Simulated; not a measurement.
# Ba2CrS4, r2SCAN: a self-consistent calculation at fixed positions

Program: an electronic-structure code (development build), plane waves with its own PAW datasets. The cell is a crystal's, with a point defect. It was generated, and needn't be a real material.

## Input

Lengths are in Å, energies in eV and positions fractional. Keys for the starting density, mixing and convergence are left out.

```yaml
crystal:
  lattice:
    - [4.302618, 0.048752, 0.059057]
    - [0.05486, 4.809824, -0.054353]
    - [0.13089, -0.107052, 9.347631]
  atoms:
    - { symbol: Ba, position: [0.213884, 0.763024, 0.329657] }
    - { symbol: Ba, position: [0.727235, 0.270526, 0.685891] }
    - { symbol: Cr, position: [0.785138, 0.241579, 0.115024] }
    - { symbol: S, position: [0.791092, 0.744995, 0.045446] }
    - { symbol: S, position: [0.209529, 0.268579, 0.950716] }
    - { symbol: S, position: [0.738538, 0.284338, 0.342611] }
    - { symbol: S, position: [0.228079, 0.773834, 0.659685] }
kpoints:
  mp_grid: { grid: [4, 4, 2], shift: [0.0, 0.5, 0.5] }
magnetization:
  spin_polarized: false
scf:
  occupations: { method: fermi_dirac }
  lower_state_search: "off"
hamiltonian:
  pseudopotentials: { kind: paw }
  xc: r2scan
total_charge: 2
basis:
  ecutwfc: 500
```

## Result

- Free energy: -18955.2471 eV per cell, -2707.8924 eV per atom (its zero depends on the PAW datasets)
- Energy extrapolated to zero smearing: -18955.1101 eV per cell
- Valence electrons: 56
- k-points at the start of the run: 16
- Spin: not polarised

Electrons near each atom are the smooth valence density's integral over a sphere (radii in Å: Ba 1.40, Cr 1.40, S 1.32). The spheres may overlap, only waves up to 11 Å⁻¹ are summed, and the values aren't ionic charges.

| Atom | Electrons |
|---|---|
| Ba 1 | 7.28 |
| Ba 2 | 7.26 |
| Cr 3 | 13.15 |
| S 4 | 5.00 |
| S 5 | 4.94 |
| S 6 | 5.33 |
| S 7 | 5.04 |

Long-wave Fourier components of the smooth valence density, as its integral over the cell times exp(-iG·r), in electrons:

| h k l | d, Å | Re | Im |
|---|---|---|---|
| 0 0 1 | 9.343 | 6.87 | -8.10 |
| 0 1 0 | 4.808 | -0.56 | -11.2 |
| 0 0 2 | 4.671 | -2.64 | -10.6 |
| 0 1 -1 | 4.316 | 1.91 | -8.39 |
| 1 0 0 | 4.301 | 5.23 | 10.9 |
| 0 1 1 | 4.235 | -1.77 | -8.94 |
| 1 0 1 | 3.949 | 9.49 | 5.65 |
| 1 0 -1 | 3.865 | -3.20 | 10.7 |
| 0 1 -2 | 3.390 | 7.21 | 0.54 |
| 0 1 2 | 3.312 | -7.19 | -1.57 |
| 1 1 0 | 3.243 | 17.6 | -1.28 |
| 1 0 2 | 3.209 | 14.3 | -0.99 |
| 1 -1 0 | 3.169 | -16.6 | -0.90 |
| 1 0 -2 | 3.121 | -11.5 | 2.08 |

This state isn't known to be the ground state.
